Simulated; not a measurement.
# CsH2, PBE: a self-consistent calculation at fixed positions

Program: an electronic-structure code (development build), plane waves with its own PAW datasets. The cell is a known structure type with other elements put in, then strained and with its atoms displaced. It was generated, and needn't be a real material.

## Input

Lengths are in Å, energies in eV and positions fractional. Keys for the starting density, mixing and convergence are left out.

```yaml
crystal:
  lattice:
    - [0.010542, 2.975419, 2.959779]
    - [3.039869, -0.029902, 3.000223]
    - [3.023357, 2.999351, -0.01339]
  atoms:
    - { symbol: Cs, position: [0.00654, 0.995255, 0.013886] }
    - { symbol: H, position: [0.243278, 0.206427, 0.274718] }
    - { symbol: H, position: [0.759923, 0.768925, 0.733283] }
kpoints:
  mp_grid: { grid: [5, 5, 5], shift: [0.0, 0.0, 0.5] }
magnetization:
  spin_polarized: false
scf:
  occupations: { method: fermi_dirac }
  lower_state_search: "off"
hamiltonian:
  pseudopotentials: { kind: paw }
  xc: pbe
basis:
  ecutwfc: 420
```

## Result

- Free energy: -5700.0628 eV per cell, -1900.0209 eV per atom (its zero depends on the PAW datasets)
- Energy extrapolated to zero smearing: -5700.0340 eV per cell
- Valence electrons: 11
- k-points at the start of the run: 63
- Spin: not polarised

Electrons near each atom are the smooth valence density's integral over a sphere (radii in Å: Cs 1.40, H 0.66). The spheres may overlap, only waves up to 11 Å⁻¹ are summed, and the values aren't ionic charges.

| Atom | Electrons |
|---|---|
| Cs 1 | 6.71 |
| H 2 | 0.59 |
| H 3 | 0.59 |

Long-wave Fourier components of the smooth valence density, as its integral over the cell times exp(-iG·r), in electrons:

| h k l | d, Å | Re | Im |
|---|---|---|---|
| 0 1 0 | 3.503 | 4.29 | 0.15 |
| 0 0 1 | 3.478 | 3.68 | -0.33 |
| 1 1 1 | 3.457 | 3.66 | -0.38 |
| 1 0 0 | 3.441 | 3.94 | -0.15 |
| 0 1 1 | 3.026 | 1.47 | -0.24 |
| 1 0 1 | 3.002 | 1.41 | -0.31 |
| 1 1 0 | 2.986 | 1.45 | -0.13 |
| 0 1 -1 | 2.136 | 1.86 | 0.21 |
| 1 2 1 | 2.135 | 1.86 | 0.04 |
| 1 -1 0 | 2.133 | 1.89 | -0.15 |
| 1 1 2 | 2.129 | 1.89 | -0.16 |
| 1 0 -1 | 2.116 | 1.85 | 0.06 |
| 2 1 1 | 2.098 | 1.78 | -0.09 |
| 0 2 1 | 1.830 | 0.02 | -0.03 |

This state isn't known to be the ground state.
